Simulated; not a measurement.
# Mo2As4, PBE with spin-orbit coupling: a self-consistent calculation at fixed positions

Program: an electronic-structure code (development build), plane waves with its own PAW datasets. The cell matches entry 1528382 of the Crystallography Open Database, at 1.035 times its volume per atom.

## Input

Lengths are in Å, energies in eV and positions fractional. Keys for the starting density, mixing and convergence are left out.

```yaml
crystal:
  lattice:
    - [0.0, 3.337638, 0.0]
    - [4.585207, -1.668819, 0.0]
    - [-0.759131, 1.668819, -6.804059]
  atoms:
    - { symbol: Mo, position: [0.8452, 0.3922, 0.7018], spin: 2, spin_axis: [-0.10773, 0.23682, -0.96556] }
    - { symbol: Mo, position: [0.1548, 0.6078, 0.2982], spin: 2, spin_axis: [-0.10773, 0.23682, -0.96556] }
    - { symbol: As, position: [0.1665, 0.2568, 0.9688] }
    - { symbol: As, position: [0.8785, 0.7432, 0.0312] }
    - { symbol: As, position: [0.5933, 0.8021, 0.6067] }
    - { symbol: As, position: [0.3979, 0.1979, 0.3933] }
kpoints:
  mp_grid: { grid: [6, 4, 3], shift: [0.0, 0.0, 0.0] }
magnetization:
  noncollinear: true
  spin_orbit: true
scf:
  occupations: { method: fermi_dirac }
hamiltonian:
  pseudopotentials: { kind: paw_fr }
  xc: pbe
basis:
  ecutwfc: 420
```

## Result

- Free energy: -29340.9180 eV per cell, -4890.1530 eV per atom (its zero depends on the PAW datasets)
- Energy extrapolated to zero smearing: -29340.8787 eV per cell
- Valence electrons: 88
- k-points at the start of the run: 72
- Spin: spinor wavefunctions, with every site's spin moment under 0.01 μB

Electrons near each atom are the smooth valence density's integral over a sphere (radii in Å: Mo 1.40, As 1.40). The spheres may overlap, only waves up to 11 Å⁻¹ are summed, and the values aren't ionic charges.

| Atom | Electrons |
|---|---|
| Mo 1 | 12.76 |
| Mo 2 | 12.76 |
| As 3 | 14.25 |
| As 4 | 14.25 |
| As 5 | 14.16 |
| As 6 | 14.16 |

Long-wave Fourier components of the smooth valence density, as the integral over the cell of the density times exp(-iG·r), in electrons:

| h k l | d, Å | Re | Im |
|---|---|---|---|
| 0 0 1 | 6.804 | -1.95 | 0.00 |
| 0 1 0 | 4.557 | -9.66 | 0.00 |
| 0 1 -1 | 3.997 | -4.85 | 0.00 |
| 0 1 1 | 3.606 | -0.23 | 0.00 |
| 0 0 2 | 3.402 | 10.5 | 0.00 |
| 1 0 0 | 3.080 | 4.76 | -2.23 |
| 1 -1 1 | 3.080 | 4.75 | -2.23 |
| 1 0 1 | 3.029 | 5.94 | -2.00 |
| 1 -1 0 | 3.029 | 5.94 | -2.00 |
| 0 1 -2 | 2.884 | -10.1 | 0.00 |
| 1 0 -1 | 2.626 | 34.6 | -0.65 |
| 1 -1 2 | 2.626 | 34.6 | -0.65 |
| 0 1 2 | 2.592 | 27.9 | 0.00 |
| 1 -1 -1 | 2.534 | 22.0 | -2.01 |

This state isn't known to be the ground state.
